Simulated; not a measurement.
# Ta4Al12, PBE: a self-consistent calculation at fixed positions

Program: an electronic-structure code (development build), plane waves with its own PAW datasets. The cell is disordered. It was generated, and needn't be a real material.

## Input

Lengths are in Å, energies in eV and positions fractional. Keys for the starting density, mixing and convergence are left out.

```yaml
crystal:
  lattice:
    - [7.625429, -0.614902, 0.276011]
    - [-0.553822, 5.502908, 1.017205]
    - [0.436011, -0.941636, 6.736784]
  atoms:
    - { symbol: Ta, position: [0.379593, 0.73985, 0.949913] }
    - { symbol: Ta, position: [0.027687, 0.15288, 0.077187] }
    - { symbol: Ta, position: [0.6219, 0.096012, 0.174743] }
    - { symbol: Ta, position: [0.37226, 0.074444, 0.56406] }
    - { symbol: Al, position: [0.859521, 0.432822, 0.345552] }
    - { symbol: Al, position: [0.059813, 0.755275, 0.510433] }
    - { symbol: Al, position: [0.923546, 0.150982, 0.602741] }
    - { symbol: Al, position: [0.386875, 0.247775, 0.938794] }
    - { symbol: Al, position: [0.801351, 0.400057, 0.857322] }
    - { symbol: Al, position: [0.636581, 0.592656, 0.162582] }
    - { symbol: Al, position: [0.793235, 0.841285, 0.868681] }
    - { symbol: Al, position: [0.761526, 0.814294, 0.436408] }
    - { symbol: Al, position: [0.142604, 0.454596, 0.73999] }
    - { symbol: Al, position: [0.567243, 0.507859, 0.665661] }
    - { symbol: Al, position: [0.011691, 0.660495, 0.040767] }
    - { symbol: Al, position: [0.181392, 0.383738, 0.384484] }
kpoints:
  mp_grid: { grid: [3, 3, 3], shift: [0.5, 0.0, 0.0] }
magnetization:
  spin_polarized: false
scf:
  occupations: { method: fermi_dirac }
  lower_state_search: "off"
hamiltonian:
  pseudopotentials: { kind: paw }
  xc: pbe
basis:
  ecutwfc: 420
```

## Result

- Free energy: -46170.4458 eV per cell, -2885.6529 eV per atom (its zero depends on the PAW datasets)
- Energy extrapolated to zero smearing: -46170.2789 eV per cell
- Valence electrons: 88
- k-points at the start of the run: 14
- Spin: not polarised

Electrons near each atom are the smooth valence density's integral over a sphere (radii in Å: Ta 1.40, Al 1.40). The spheres may overlap, only waves up to 11 Å⁻¹ are summed, and the values aren't ionic charges.

| Atom | Electrons |
|---|---|
| Ta 1 | 11.06 |
| Ta 2 | 11.12 |
| Ta 3 | 11.16 |
| Ta 4 | 10.93 |
| Al 5 | 2.61 |
| Al 6 | 2.32 |
| Al 7 | 2.53 |
| Al 8 | 2.36 |
| Al 9 | 2.56 |
| Al 10 | 2.44 |
| Al 11 | 2.45 |
| Al 12 | 2.51 |
| Al 13 | 2.52 |
| Al 14 | 2.33 |
| Al 15 | 2.48 |
| Al 16 | 2.32 |

Long-wave Fourier components of the smooth valence density, as its integral over the cell times exp(-iG·r), in electrons:

| h k l | d, Å | Re | Im |
|---|---|---|---|
| 1 0 0 | 7.490 | -6.72 | -4.22 |
| 0 0 1 | 6.763 | 13.5 | -4.15 |
| 0 1 0 | 5.532 | 15.1 | -7.93 |
| 1 0 1 | 5.345 | 12.7 | -1.10 |
| 1 -1 0 | 4.878 | -8.89 | 5.58 |
| 1 0 -1 | 4.747 | -8.00 | 4.81 |
| 0 1 1 | 4.408 | -8.13 | -2.51 |
| 0 1 -1 | 4.167 | 7.25 | 8.96 |
| 1 1 0 | 4.118 | -2.65 | -7.13 |
| 1 -1 1 | 4.008 | 2.85 | 19.6 |
| 1 -1 -1 | 3.907 | -6.02 | 14.5 |
| 2 0 0 | 3.745 | 7.41 | 5.10 |
| 1 1 1 | 3.699 | 19.1 | -5.31 |
| 2 0 1 | 3.455 | -6.69 | -7.46 |

This state isn't known to be the ground state.
